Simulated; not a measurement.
# Th4S8, a composed functional: a self-consistent calculation at fixed positions

Program: an electronic-structure code (development build), plane waves with its own PAW datasets. The cell is strained, with displaced atoms. It was generated, and needn't be a real material.

## Input

Lengths are in Å, energies in eV and positions fractional. Keys for the starting density, mixing and convergence are left out.

```yaml
crystal:
  lattice:
    - [8.485054, -0.083961, -0.117799]
    - [-0.070768, 7.352897, 0.027029]
    - [-0.058332, 0.01588, 4.225241]
  atoms:
    - { symbol: Th, position: [0.125017, 0.304794, 0.237998] }
    - { symbol: Th, position: [0.85443, 0.726777, 0.76915] }
    - { symbol: Th, position: [0.633504, 0.23763, 0.768595] }
    - { symbol: Th, position: [0.369399, 0.693634, 0.266495] }
    - { symbol: S, position: [0.085757, 0.863143, 0.196286] }
    - { symbol: S, position: [0.960612, 0.114327, 0.74742] }
    - { symbol: S, position: [0.574648, 0.619677, 0.762351] }
    - { symbol: S, position: [0.469935, 0.350506, 0.306114] }
    - { symbol: S, position: [0.8223, 0.478185, 0.218218] }
    - { symbol: S, position: [0.197544, 0.517623, 0.735459] }
    - { symbol: S, position: [0.318531, 0.047206, 0.760439] }
    - { symbol: S, position: [0.657089, 0.023241, 0.250691] }
kpoints:
  mp_grid: { grid: [2, 3, 4], shift: [0.0, 0.0, 0.0] }
magnetization:
  spin_polarized: false
scf:
  occupations: { method: fermi_dirac, width: 0.0168 }
  lower_state_search: "off"
hamiltonian:
  pseudopotentials: { kind: paw }
  xc: { exchange: { slater: 0.13, rpbe: 0.87 }, correlation: pbesol }
basis:
  ecutwfc: 420
```

## Result

- Free energy: -60056.1220 eV per cell, -5004.6768 eV per atom (its zero depends on the PAW datasets)
- Energy extrapolated to zero smearing: -60056.1206 eV per cell
- Valence electrons: 96
- k-points at the start of the run: 14
- Spin: not polarised

Electrons near each atom are the smooth valence density's integral over a sphere (radii in Å: Th 1.40, S 1.32). The spheres may overlap, only waves up to 11 Å⁻¹ are summed, and the values aren't ionic charges.

| Atom | Electrons |
|---|---|
| Th 1 | 8.56 |
| Th 2 | 8.61 |
| Th 3 | 8.72 |
| Th 4 | 8.60 |
| S 5 | 5.38 |
| S 6 | 5.42 |
| S 7 | 5.68 |
| S 8 | 5.67 |
| S 9 | 5.50 |
| S 10 | 5.58 |
| S 11 | 5.23 |
| S 12 | 5.47 |

Long-wave Fourier components of the smooth valence density, as its integral over the cell times exp(-iG·r), in electrons:

| h k l | d, Å | Re | Im |
|---|---|---|---|
| 1 0 0 | 8.481 | -1.73 | 0.26 |
| 0 1 0 | 7.352 | -6.82 | -2.78 |
| 1 -1 0 | 5.609 | 2.08 | 0.20 |
| 1 1 0 | 5.503 | 3.47 | 3.38 |
| 2 0 0 | 4.241 | -0.98 | -3.57 |
| 0 0 1 | 4.224 | 2.25 | 0.49 |
| 1 0 -1 | 3.823 | 11.6 | 1.44 |
| 1 0 1 | 3.740 | -5.67 | 1.92 |
| 2 -1 0 | 3.705 | 14.9 | 0.41 |
| 0 2 0 | 3.676 | -6.56 | -5.65 |
| 0 1 1 | 3.674 | 0.61 | 4.10 |
| 0 1 -1 | 3.651 | 1.54 | -2.01 |
| 2 1 0 | 3.643 | -11.3 | -4.17 |
| 1 -1 -1 | 3.413 | -6.81 | -6.20 |

This state isn't known to be the ground state.
